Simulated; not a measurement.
# Rh2Sr2, PBE0: a self-consistent calculation at fixed positions

Program: an electronic-structure code (development build), plane waves with its own PAW datasets. The cell is a known structure type with other elements put in, then strained and with its atoms displaced. It was generated, and needn't be a real material.

## Input

Lengths are in Å, energies in eV and positions fractional. Keys for the starting density, mixing and convergence are left out.

```yaml
crystal:
  lattice:
    - [2.489016, 4.330257, 0.049836]
    - [-2.355699, 4.253287, -0.051242]
    - [0.108334, -0.00087, 5.35588]
  atoms:
    - { symbol: Rh, position: [0.974121, 0.952548, 0.010979] }
    - { symbol: Rh, position: [0.050665, 0.92617, 0.468613] }
    - { symbol: Sr, position: [0.297114, 0.278383, 0.23453] }
    - { symbol: Sr, position: [0.648328, 0.683576, 0.71424] }
kpoints:
  mp_grid: { grid: [3, 3, 2], shift: [0, 0, 0] }
magnetization:
  spin_polarized: false
scf:
  occupations: { method: methfessel_paxton, width: 0.1664 }
hamiltonian:
  pseudopotentials: { kind: paw }
  xc: pbe0
basis:
  ecutwfc: 420
```

## Result

The hybrid ran on the mesh above. Its free energy and density were then corrected to a 4×4×4 mesh, by adding the change that a PBE run showed between the two meshes.

- Free energy: -19901.5486 eV per cell, -4975.3872 eV per atom (its zero depends on the PAW datasets)
- Valence electrons: 54
- k-points at the start of the run: 10
- Spin: not polarised

Electrons near each atom are the smooth valence density's integral over a sphere (radii in Å: Rh 1.40, Sr 1.40). The spheres may overlap, only waves up to 11 Å⁻¹ are summed, and the values aren't ionic charges.

| Atom | Electrons |
|---|---|
| Rh 1 | 16.24 |
| Rh 2 | 16.30 |
| Sr 3 | 8.12 |
| Sr 4 | 8.07 |

Long-wave Fourier components of the smooth valence density, as its integral over the cell times exp(-iG·r), in electrons:

| h k l | d, Å | Re | Im |
|---|---|---|---|
| 0 0 1 | 5.353 | -0.68 | -4.05 |
| 1 1 0 | 4.290 | 16.7 | 5.34 |
| 1 0 0 | 4.273 | 20.4 | -3.06 |
| 0 1 0 | 4.160 | 21.0 | 9.48 |
| 1 0 1 | 3.399 | -8.62 | -0.39 |
| 1 1 -1 | 3.350 | -8.29 | 5.70 |
| 1 1 1 | 3.345 | 6.66 | 3.91 |
| 0 1 -1 | 3.343 | 9.74 | 0.70 |
| 1 0 -1 | 3.283 | 10.6 | 8.47 |
| 0 1 1 | 3.229 | -6.93 | -7.06 |
| 0 0 2 | 2.676 | 11.0 | -0.12 |
| 2 1 0 | 2.497 | 21.9 | 6.63 |
| 1 2 0 | 2.429 | 18.8 | 13.3 |
| 1 -1 0 | 2.420 | 21.4 | -6.90 |

This state isn't known to be the ground state.
